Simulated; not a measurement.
# Zn8Na8Sb8, a composed functional: a self-consistent calculation at fixed positions

Program: an electronic-structure code (development build), plane waves with its own PAW datasets. The cell is disordered. It was generated, and needn't be a real material.

## Input

Lengths are in Å, energies in eV and positions fractional. Keys for the starting density, mixing and convergence are left out.

```yaml
crystal:
  lattice:
    - [6.603417, -1.487001, 0.382889]
    - [0.05654, 9.560421, 2.666689]
    - [-1.385623, 0.687357, 9.516811]
  atoms:
    - { symbol: Zn, position: [0.465877, 0.285565, 0.320739] }
    - { symbol: Zn, position: [0.15223, 0.463954, 0.646658] }
    - { symbol: Zn, position: [0.474103, 0.488109, 0.827103] }
    - { symbol: Zn, position: [0.298647, 0.877752, 0.980711] }
    - { symbol: Zn, position: [0.481198, 0.444299, 0.519456] }
    - { symbol: Zn, position: [0.774738, 0.512391, 0.275013] }
    - { symbol: Zn, position: [0.52778, 0.788377, 0.390729] }
    - { symbol: Zn, position: [0.547563, 0.028289, 0.608118] }
    - { symbol: Na, position: [0.74706, 0.087475, 0.327987] }
    - { symbol: Na, position: [0.848054, 0.921798, 0.111105] }
    - { symbol: Na, position: [0.355669, 0.176644, 0.768722] }
    - { symbol: Na, position: [0.082804, 0.712116, 0.383023] }
    - { symbol: Na, position: [0.375766, 0.602934, 0.205482] }
    - { symbol: Na, position: [0.083198, 0.327042, 0.412296] }
    - { symbol: Na, position: [0.081358, 0.595505, 0.921175] }
    - { symbol: Na, position: [0.026985, 0.257908, 0.938048] }
    - { symbol: Sb, position: [0.345311, 0.745367, 0.652812] }
    - { symbol: Sb, position: [0.954712, 0.013405, 0.68129] }
    - { symbol: Sb, position: [0.808917, 0.5805, 0.650158] }
    - { symbol: Sb, position: [0.719362, 0.367218, 0.068371] }
    - { symbol: Sb, position: [0.38991, 0.124561, 0.103941] }
    - { symbol: Sb, position: [0.183488, 0.002059, 0.446878] }
    - { symbol: Sb, position: [0.780988, 0.277758, 0.648473] }
    - { symbol: Sb, position: [0.727051, 0.758864, 0.886396] }
kpoints:
  mp_grid: { grid: [3, 2, 2], shift: [0.5, 0.0, 0.0] }
magnetization:
  spin_polarized: false
scf:
  occupations: { method: fermi_dirac, width: 0.0231 }
  lower_state_search: "off"
hamiltonian:
  pseudopotentials: { kind: paw }
  xc: { exchange: r2scan, correlation: pbe }
basis:
  ecutwfc: 500
```

## Result

- Free energy: -90495.8240 eV per cell, -3770.6593 eV per atom (its zero depends on the PAW datasets)
- Energy extrapolated to zero smearing: -90495.8147 eV per cell
- Valence electrons: 288
- k-points at the start of the run: 8
- Spin: not polarised

Electrons near each atom are the smooth valence density's integral over a sphere (radii in Å: Zn 1.40, Na 1.40, Sb 1.40). The spheres may overlap, only waves up to 11 Å⁻¹ are summed, and the values aren't ionic charges.

| Atom | Electrons |
|---|---|
| Zn 1 | 11.07 |
| Zn 2 | 11.20 |
| Zn 3 | 11.15 |
| Zn 4 | 10.91 |
| Zn 5 | 11.14 |
| Zn 6 | 11.04 |
| Zn 7 | 11.00 |
| Zn 8 | 11.15 |
| Na 9 | 8.30 |
| Na 10 | 8.17 |
| Na 11 | 8.33 |
| Na 12 | 8.31 |
| Na 13 | 8.28 |
| Na 14 | 8.32 |
| Na 15 | 8.30 |
| Na 16 | 8.29 |
| Sb 17 | 13.09 |
| Sb 18 | 13.10 |
| Sb 19 | 13.09 |
| Sb 20 | 13.11 |
| Sb 21 | 13.07 |
| Sb 22 | 13.08 |
| Sb 23 | 13.14 |
| Sb 24 | 13.00 |

Long-wave Fourier components of the smooth valence density, as the integral over the cell of the density times exp(-iG·r), in electrons:

| h k l | d, Å | Re | Im |
|---|---|---|---|
| 0 1 0 | 9.226 | -12.6 | -7.09 |
| 0 0 1 | 9.084 | -27.6 | 21.7 |
| 0 1 1 | 7.858 | -7.49 | -3.90 |
| 1 0 0 | 6.650 | -22.7 | 3.83 |
| 1 -1 0 | 5.883 | -5.30 | -17.1 |
| 0 1 -1 | 5.631 | 9.21 | 9.68 |
| 1 -1 -1 | 5.587 | 22.5 | -14.3 |
| 1 0 -1 | 5.470 | 0.14 | -5.58 |
| 1 0 1 | 5.268 | 3.06 | 19.3 |
| 1 1 0 | 5.011 | 10.7 | -13.7 |
| 0 2 1 | 4.780 | -11.1 | 9.37 |
| 0 1 2 | 4.721 | -2.04 | -2.07 |
| 1 1 1 | 4.684 | -6.73 | -2.86 |
| 0 2 0 | 4.613 | 11.6 | 1.55 |

This state isn't known to be the ground state.
